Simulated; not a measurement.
# H2C2Zr, PBE: a self-consistent calculation at fixed positions

Program: an electronic-structure code (development build), plane waves with its own PAW datasets. The cell is a known structure type with other elements put in, then strained and with its atoms displaced. It was generated, and needn't be a real material.

## Input

Lengths are in Å, energies in eV and positions fractional. Keys for the starting density, mixing and convergence are left out.

```yaml
crystal:
  lattice:
    - [1.953264, 3.38257, 0.000446]
    - [-1.95282, 3.382313, -0.000389]
    - [0.000871, 3.4e-05, 4.074781]
  atoms:
    - { symbol: H, position: [0.322753, 0.35451, 0.092145] }
    - { symbol: H, position: [0.671474, 0.671811, 0.905958] }
    - { symbol: C, position: [0.337556, 0.338035, 0.466128] }
    - { symbol: C, position: [0.679874, 0.662831, 0.538897] }
    - { symbol: Zr, position: [0.993713, 0.982977, 0.003565] }
kpoints:
  mp_grid: { grid: [5, 5, 5], shift: [0.0, 0.0, 0.0] }
magnetization:
  spin_polarized: false
scf:
  occupations: { method: fermi_dirac }
  lower_state_search: "off"
hamiltonian:
  pseudopotentials: { kind: paw }
  xc: pbe
basis:
  ecutwfc: 420
```

## Result

- Free energy: -4709.7123 eV per cell, -941.9425 eV per atom (its zero depends on the PAW datasets)
- Energy extrapolated to zero smearing: -4709.6742 eV per cell
- Valence electrons: 22
- k-points at the start of the run: 63
- Spin: not polarised

Electrons near each atom are the smooth valence density's integral over a sphere (radii in Å: H 0.66, C 1.06, Zr 1.40). The spheres may overlap, only waves up to 11 Å⁻¹ are summed, and the values aren't ionic charges.

| Atom | Electrons |
|---|---|
| H 1 | 0.65 |
| H 2 | 0.65 |
| C 3 | 3.23 |
| C 4 | 3.24 |
| Zr 5 | 9.71 |

Long-wave Fourier components of the smooth valence density, as its integral over the cell times exp(-iG·r), in electrons:

| h k l | d, Å | Re | Im |
|---|---|---|---|
| 0 0 1 | 4.075 | 3.32 | -0.08 |
| 1 0 0 | 3.383 | 3.52 | 0.39 |
| 0 1 0 | 3.382 | 3.11 | 0.80 |
| 1 1 0 | 3.382 | 3.26 | 1.19 |
| 1 0 1 | 2.603 | 4.95 | -0.01 |
| 0 1 -1 | 2.603 | 7.35 | 0.68 |
| 1 1 1 | 2.603 | 7.35 | 0.44 |
| 1 1 -1 | 2.603 | 4.95 | 0.88 |
| 1 0 -1 | 2.602 | 7.37 | 0.20 |
| 0 1 1 | 2.602 | 5.05 | 0.49 |
| 0 0 2 | 2.037 | 5.73 | -0.21 |
| 1 -1 0 | 1.953 | 5.78 | -0.22 |
| 2 1 0 | 1.953 | 5.75 | 0.29 |
| 1 2 0 | 1.953 | 5.67 | 0.50 |

This state isn't known to be the ground state.
